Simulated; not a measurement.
# Sm2HfNIn, PBE: a self-consistent calculation at fixed positions

Program: an electronic-structure code (development build), plane waves with its own PAW datasets. The cell is a crystal's, with a point defect. It was generated, and needn't be a real material.

## Input

Lengths are in Å, energies in eV and positions fractional. Keys for the starting density, mixing and convergence are left out.

```yaml
crystal:
  lattice:
    - [4.81478, 0.075968, 0.059076]
    - [0.075968, 4.594026, 0.068006]
    - [0.059076, 0.068006, 4.626345]
  atoms:
    - { symbol: Sm, position: [0.49384, 0.488598, 0.982417] }
    - { symbol: Hf, position: [0.002415, 0.50689, 0.50894] }
    - { symbol: Sm, position: [0.488714, 0.018287, 0.49407] }
    - { symbol: "N", position: [0.490098, 0.490269, 0.498329] }
    - { symbol: In, position: [0.989474, 0.990078, 0.998134] }
kpoints:
  mp_grid: { grid: [4, 4, 4], shift: [0.5, 0.5, 0.0] }
magnetization:
  spin_polarized: false
scf:
  occupations: { method: fermi_dirac }
  lower_state_search: "off"
hamiltonian:
  pseudopotentials: { kind: paw }
  xc: pbe
basis:
  ecutwfc: 420
```

## Result

- Free energy: -38186.9193 eV per cell, -7637.3839 eV per atom (its zero depends on the PAW datasets)
- Energy extrapolated to zero smearing: -38186.2729 eV per cell
- Valence electrons: 76
- k-points at the start of the run: 32
- Spin: not polarised

Electrons near each atom are the smooth valence density's integral over a sphere (radii in Å: Sm 1.40, Hf 1.40, N 1.02, In 1.40). The spheres may overlap, only waves up to 11 Å⁻¹ are summed, and the values aren't ionic charges.

| Atom | Electrons |
|---|---|
| Sm 1 | 13.97 |
| Hf 2 | 23.88 |
| Sm 3 | 14.00 |
| N 4 | 4.96 |
| In 5 | 11.60 |

Long-wave Fourier components of the smooth valence density, as its integral over the cell times exp(-iG·r), in electrons:

| h k l | d, Å | Re | Im |
|---|---|---|---|
| 1 0 0 | 4.812 | 3.33 | -1.27 |
| 0 0 1 | 4.624 | -15.6 | 2.18 |
| 0 1 0 | 4.591 | -15.6 | -0.94 |
| 1 1 0 | 3.376 | -6.61 | 4.14 |
| 1 0 1 | 3.375 | -6.41 | 1.86 |
| 0 1 1 | 3.306 | 11.4 | -1.93 |
| 1 0 -1 | 3.294 | -6.42 | 0.90 |
| 1 -1 0 | 3.270 | -6.26 | -2.53 |
| 0 1 -1 | 3.212 | 11.3 | 2.60 |
| 1 1 1 | 2.777 | 35.9 | 0.35 |
| 1 1 -1 | 2.678 | 34.9 | -0.24 |
| 1 -1 -1 | 2.675 | 34.7 | 1.36 |
| 1 -1 1 | 2.665 | 34.5 | 1.90 |
| 2 0 0 | 2.406 | 36.7 | 2.17 |

This state isn't known to be the ground state.
